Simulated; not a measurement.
# Ba2F2Sn2, r2SCAN: a self-consistent calculation at fixed positions

Program: an electronic-structure code (development build), plane waves with its own PAW datasets. The cell is a known structure type with other elements put in, then strained and with its atoms displaced. It was generated, and needn't be a real material.

## Input

Lengths are in Å, energies in eV and positions fractional. Keys for the starting density, mixing and convergence are left out.

```yaml
crystal:
  lattice:
    - [4.336858, 0.036772, -0.000525]
    - [0.036772, 4.325467, -0.105652]
    - [-0.000863, -0.173721, 7.170628]
  atoms:
    - { symbol: Ba, position: [0.220239, 0.282257, 0.199938] }
    - { symbol: Ba, position: [0.741576, 0.753358, 0.79115] }
    - { symbol: F, position: [0.759624, 0.253302, 0.977859] }
    - { symbol: F, position: [0.250934, 0.7572, 0.007103] }
    - { symbol: Sn, position: [0.22657, 0.242421, 0.649466] }
    - { symbol: Sn, position: [0.745234, 0.738448, 0.34337] }
kpoints:
  mp_grid: { grid: [4, 4, 3], shift: [0.0, 0.0, 0.5] }
magnetization:
  spin_polarized: false
scf:
  occupations: { method: cold, width: 0.0167 }
  lower_state_search: "off"
hamiltonian:
  pseudopotentials: { kind: paw }
  xc: r2scan
basis:
  ecutwfc: 500
```

## Result

- Free energy: -25629.2951 eV per cell, -4271.5492 eV per atom (its zero depends on the PAW datasets)
- Energy extrapolated to zero smearing: -25629.2951 eV per cell
- Valence electrons: 62
- k-points at the start of the run: 26
- Spin: not polarised

Electrons near each atom are the smooth valence density's integral over a sphere (radii in Å: Ba 1.40, F 0.96, Sn 1.40). The spheres may overlap, only waves up to 11 Å⁻¹ are summed, and the values aren't ionic charges.

| Atom | Electrons |
|---|---|
| Ba 1 | 7.50 |
| Ba 2 | 7.50 |
| F 3 | 6.75 |
| F 4 | 6.75 |
| Sn 5 | 12.26 |
| Sn 6 | 12.28 |

Long-wave Fourier components of the smooth valence density, as its integral over the cell times exp(-iG·r), in electrons:

| h k l | d, Å | Re | Im |
|---|---|---|---|
| 0 0 1 | 7.164 | 3.55 | 0.43 |
| 1 0 0 | 4.336 | 2.34 | 0.21 |
| 0 1 0 | 4.321 | -1.13 | 0.11 |
| 0 1 -1 | 3.782 | -7.68 | -1.79 |
| 1 0 1 | 3.710 | 5.30 | 0.32 |
| 1 0 -1 | 3.709 | -5.59 | -0.33 |
| 0 1 1 | 3.623 | 7.76 | 2.08 |
| 0 0 2 | 3.582 | -2.26 | 0.39 |
| 1 1 0 | 3.087 | -12.4 | -3.27 |
| 1 -1 0 | 3.035 | 11.9 | 2.02 |
| 1 1 -1 | 2.871 | 16.9 | -0.12 |
| 1 -1 1 | 2.830 | -17.7 | -0.32 |
| 0 1 -2 | 2.826 | 16.4 | -0.17 |
| 1 1 1 | 2.800 | 18.1 | 1.32 |

This state isn't known to be the ground state.
